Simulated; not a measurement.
# Cr2O6Y2, LDA +U: a self-consistent calculation at fixed positions

Program: an electronic-structure code (development build), plane waves with its own PAW datasets. The cell is a known structure type with other elements put in, at an estimated volume. It was generated, and needn't be a real material.

## Input

Lengths are in Å, energies in eV and positions fractional. Keys for the starting density, mixing and convergence are left out.

```yaml
crystal:
  lattice:
    - [0.0, 3.84431595, 3.84431595]
    - [3.84431595, 0.0, 3.84431595]
    - [3.84431595, 3.84431595, 0.0]
  atoms:
    - { symbol: Cr, position: [0.0, 0.0, 0.0], spin: 3.0 }
    - { symbol: Cr, position: [0.5, 0.5, 0.5], spin: 3.0 }
    - { symbol: O, position: [0.75, 0.25, 0.25] }
    - { symbol: O, position: [0.25, 0.75, 0.75] }
    - { symbol: O, position: [0.25, 0.75, 0.25] }
    - { symbol: O, position: [0.75, 0.25, 0.75] }
    - { symbol: O, position: [0.25, 0.25, 0.75] }
    - { symbol: O, position: [0.75, 0.75, 0.25] }
    - { symbol: "Y", position: [0.25, 0.25, 0.25] }
    - { symbol: "Y", position: [0.75, 0.75, 0.75] }
kpoints:
  mp_grid: { grid: [4, 4, 4], shift: [0.0, 0.0, 0.0] }
magnetization:
  spin_polarized: true
scf:
  occupations: { method: fermi_dirac, width: 0.0408 }
hamiltonian:
  pseudopotentials: { kind: paw }
  xc: lda
  hubbard:
    sites: [{ species: Cr, l: d, u_eff: 2.31 }]
    projectors: all-electron-ortho-atomic
basis:
  ecutwfc: 420
```

## Result

- Free energy: -17476.5321 eV per cell, -1747.6532 eV per atom (its zero depends on the PAW datasets)
- Energy extrapolated to zero smearing: -17476.5321 eV per cell
- Valence electrons: 86
- k-points at the start of the run: 36 (the crystal's symmetry wasn't imposed)
- Spin: collinear
- Total spin moment of the cell: about 0.0 μB

Electrons near each atom are the smooth valence density's integral over a sphere (radii in Å: Cr 1.40, O 0.95, Y 1.40). The spheres may overlap, only waves up to 11 Å⁻¹ are summed, and the values aren't ionic charges. The spin moments are the program's own, from other spheres that don't overlap.

| Atom | Electrons | Spin moment, μB |
|---|---|---|
| Cr 1 | 14.74 | -2.25 |
| Cr 2 | 14.74 | 2.25 |
| O 3 | 5.71 | 0.00 |
| O 4 | 5.71 | 0.00 |
| O 5 | 5.71 | 0.00 |
| O 6 | 5.71 | 0.00 |
| O 7 | 5.71 | 0.00 |
| O 8 | 5.71 | 0.00 |
| Y 9 | 8.58 | 0.00 |
| Y 10 | 8.58 | 0.00 |

Long-wave Fourier components of the smooth valence density, as its integral over the cell times exp(-iG·r), in electrons:

| h k l | d, Å | Re | Im |
|---|---|---|---|
| 1 1 0 | 3.844 | 18.4 | 0.00 |
| 0 1 1 | 3.844 | 18.4 | 0.00 |
| 1 0 1 | 3.844 | 18.4 | 0.00 |
| 1 -1 0 | 2.718 | 18.2 | 0.00 |
| 0 1 -1 | 2.718 | 18.2 | 0.00 |
| 1 0 -1 | 2.718 | 18.2 | 0.00 |
| 1 2 1 | 2.718 | 18.2 | 0.00 |
| 2 1 1 | 2.718 | 18.2 | 0.00 |
| 1 1 2 | 2.718 | 18.2 | 0.00 |
| 0 2 0 | 2.220 | -12.8 | 0.00 |
| 2 0 0 | 2.220 | -12.8 | 0.00 |
| 0 0 2 | 2.220 | -12.8 | 0.00 |
| 2 2 2 | 2.220 | -12.8 | 0.00 |
| 2 2 0 | 1.922 | 34.8 | 0.00 |

This state isn't known to be the ground state.
